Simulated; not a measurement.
# In2Pr2Ag4, PBE +U: a self-consistent calculation at fixed positions

Program: an electronic-structure code (development build), plane waves with its own PAW datasets. The cell is strained, with displaced atoms. It was generated, and needn't be a real material.

## Input

Lengths are in Å, energies in eV and positions fractional. Keys for the starting density, mixing and convergence are left out.

```yaml
crystal:
  lattice:
    - [-3.505618, 0.068393, 3.468355]
    - [3.477121, -0.02404, 3.439857]
    - [-0.092433, 6.833686, 0.044354]
  atoms:
    - { symbol: In, position: [0.004637, 0.971504, 0.00442], spin: 0.0 }
    - { symbol: In, position: [0.484288, 0.483603, 0.502441], spin: 0.0 }
    - { symbol: Pr, position: [0.003993, 0.005827, 0.469622], spin: 2.0 }
    - { symbol: Pr, position: [0.530654, 0.489326, 0.955852], spin: -2.0 }
    - { symbol: Ag, position: [0.97702, 0.50137, 0.240484], spin: 0.0 }
    - { symbol: Ag, position: [0.507608, 0.989802, 0.756958], spin: 0.0 }
    - { symbol: Ag, position: [0.006297, 0.536846, 0.74778], spin: 0.0 }
    - { symbol: Ag, position: [0.510976, 0.989744, 0.235366], spin: 0.0 }
kpoints:
  mp_grid: { grid: [4, 4, 3], shift: [0.0, 0.0, 0.5] }
magnetization:
  spin_polarized: true
scf:
  occupations: { method: fermi_dirac }
hamiltonian:
  pseudopotentials: { kind: paw }
  xc: pbe
  hubbard:
    projectors: all-electron-ortho-atomic
    sites: [{ species: Pr, l: f, u: 3.2, j: 0.87 }]
basis:
  ecutwfc: 420
```

## Result

- Free energy: -55428.2653 eV per cell, -6928.5332 eV per atom (its zero depends on the PAW datasets)
- Energy extrapolated to zero smearing: -55428.1810 eV per cell
- Valence electrons: 128
- k-points at the start of the run: 26
- Spin: collinear
- Total spin moment of the cell: about 0.1 μB

Electrons near each atom are the smooth valence density's integral over a sphere (radii in Å: In 1.40, Pr 1.40, Ag 1.40). The spheres may overlap, only waves up to 11 Å⁻¹ are summed, and the values aren't ionic charges. The spin moments are the program's own, from other spheres that don't overlap.

| Atom | Electrons | Spin moment, μB |
|---|---|---|
| In 1 | 11.59 | 0.01 |
| In 2 | 11.54 | -0.01 |
| Pr 3 | 10.55 | 2.10 |
| Pr 4 | 10.61 | -2.03 |
| Ag 5 | 18.19 | 0.01 |
| Ag 6 | 18.22 | -0.01 |
| Ag 7 | 18.25 | 0.00 |
| Ag 8 | 18.18 | 0.00 |

Long-wave Fourier components of the smooth valence density, as its integral over the cell times exp(-iG·r), in electrons:

| h k l | d, Å | Re | Im |
|---|---|---|---|
| 0 0 1 | 6.831 | 2.94 | 0.84 |
| 1 0 0 | 4.930 | 0.09 | 3.78 |
| 0 1 0 | 4.891 | 0.27 | 5.73 |
| 1 0 1 | 4.052 | 4.82 | -1.37 |
| 0 1 -1 | 3.995 | 7.80 | 6.11 |
| 0 1 1 | 3.959 | 1.56 | -1.09 |
| 1 0 -1 | 3.946 | -0.27 | 6.37 |
| 1 -1 0 | 3.490 | -24.8 | -4.86 |
| 1 1 0 | 3.454 | -24.7 | 3.38 |
| 0 0 2 | 3.416 | -26.1 | 1.92 |
| 1 -1 1 | 3.142 | -1.67 | -2.63 |
| 1 1 1 | 3.098 | -7.22 | -0.23 |
| 1 -1 -1 | 3.075 | -3.94 | -3.26 |
| 1 1 -1 | 3.067 | 2.35 | -1.59 |

A later search on this cell and these settings reached a lower state, so the state above isn't the ground state. An open f shell has many self-consistent states, and a run often ends in a higher one.
